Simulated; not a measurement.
# NaO2H4, r2SCAN: a self-consistent calculation at fixed positions

Program: an electronic-structure code (development build), plane waves with its own PAW datasets. The system is an isolated atom, molecule or cluster in a periodic box.

## Input

Lengths are in Å, energies in eV and positions fractional. Keys for the starting density, mixing and convergence are left out.

```yaml
crystal:
  lattice:
    - [14.41177, 0.0, 0.0]
    - [0.0, 12.233347, 0.0]
    - [0.0, 0.0, 12.05211]
  atoms:
    - { symbol: Na, position: [0.485309815, 0.487240768, 0.396996501] }
    - { symbol: O, position: [0.613551449, 0.572837138, 0.468307444] }
    - { symbol: H, position: [0.620153785, 0.595567433, 0.544990738] }
    - { symbol: H, position: [0.668004308, 0.608884996, 0.43276922] }
    - { symbol: O, position: [0.381720957, 0.422280723, 0.537173717] }
    - { symbol: H, position: [0.388022965, 0.442911113, 0.603003499] }
    - { symbol: H, position: [0.331995692, 0.391115004, 0.521349169] }
kpoints:
  mp_grid: { grid: [1, 1, 1], shift: [0.0, 0.0, 0.0] }
magnetization:
  spin_polarized: true
scf:
  occupations: { method: fermi_dirac }
hamiltonian:
  pseudopotentials: { kind: paw }
  xc: r2scan
basis:
  ecutwfc: 500
```

## Result

- Free energy: -2687.6425 eV per cell, -383.9489 eV per atom (its zero depends on the PAW datasets)
- Energy extrapolated to zero smearing: -2687.5732 eV per cell
- Valence electrons: 25
- k-points at the start of the run: 1
- Spin: collinear, with every site's spin moment under 0.01 μB

Electrons near each atom are the smooth valence density's integral over a sphere (radii in Å: Na 1.40, O 0.95, H 0.66). The spheres may overlap, only waves up to 11 Å⁻¹ are summed, and the values aren't ionic charges.

| Atom | Electrons |
|---|---|
| Na 1 | 8.21 |
| O 2 | 5.97 |
| H 3 | 1.04 |
| H 4 | 0.97 |
| O 5 | 6.27 |
| H 6 | 1.46 |
| H 7 | 1.47 |

Long-wave Fourier components of the smooth valence density, as its integral over the cell times exp(-iG·r), in electrons:

| h k l | d, Å | Re | Im |
|---|---|---|---|
| 1 0 0 | 14.412 | -20.1 | -0.88 |
| 0 1 0 | 12.233 | -22.3 | -0.66 |
| 0 0 1 | 12.052 | -21.8 | -4.62 |
| 1 1 0 | 9.326 | 13.1 | 1.47 |
| 1 -1 0 | 9.326 | 23.2 | 0.23 |
| 1 0 1 | 9.245 | 19.1 | 5.25 |
| 1 0 -1 | 9.245 | 15.6 | -3.97 |
| 0 1 1 | 8.585 | 20.6 | 4.99 |
| 0 1 -1 | 8.585 | 18.4 | -4.01 |
| 1 1 1 | 7.376 | -13.0 | -5.71 |
| 1 1 -1 | 7.376 | -8.80 | 3.57 |
| 1 -1 1 | 7.376 | -21.2 | -4.55 |
| 1 -1 -1 | 7.376 | -19.6 | 4.22 |
| 2 0 0 | 7.206 | 8.90 | 1.54 |

A later search on this cell and these settings reached a state 14 meV per atom lower, so the state above isn't the ground state.
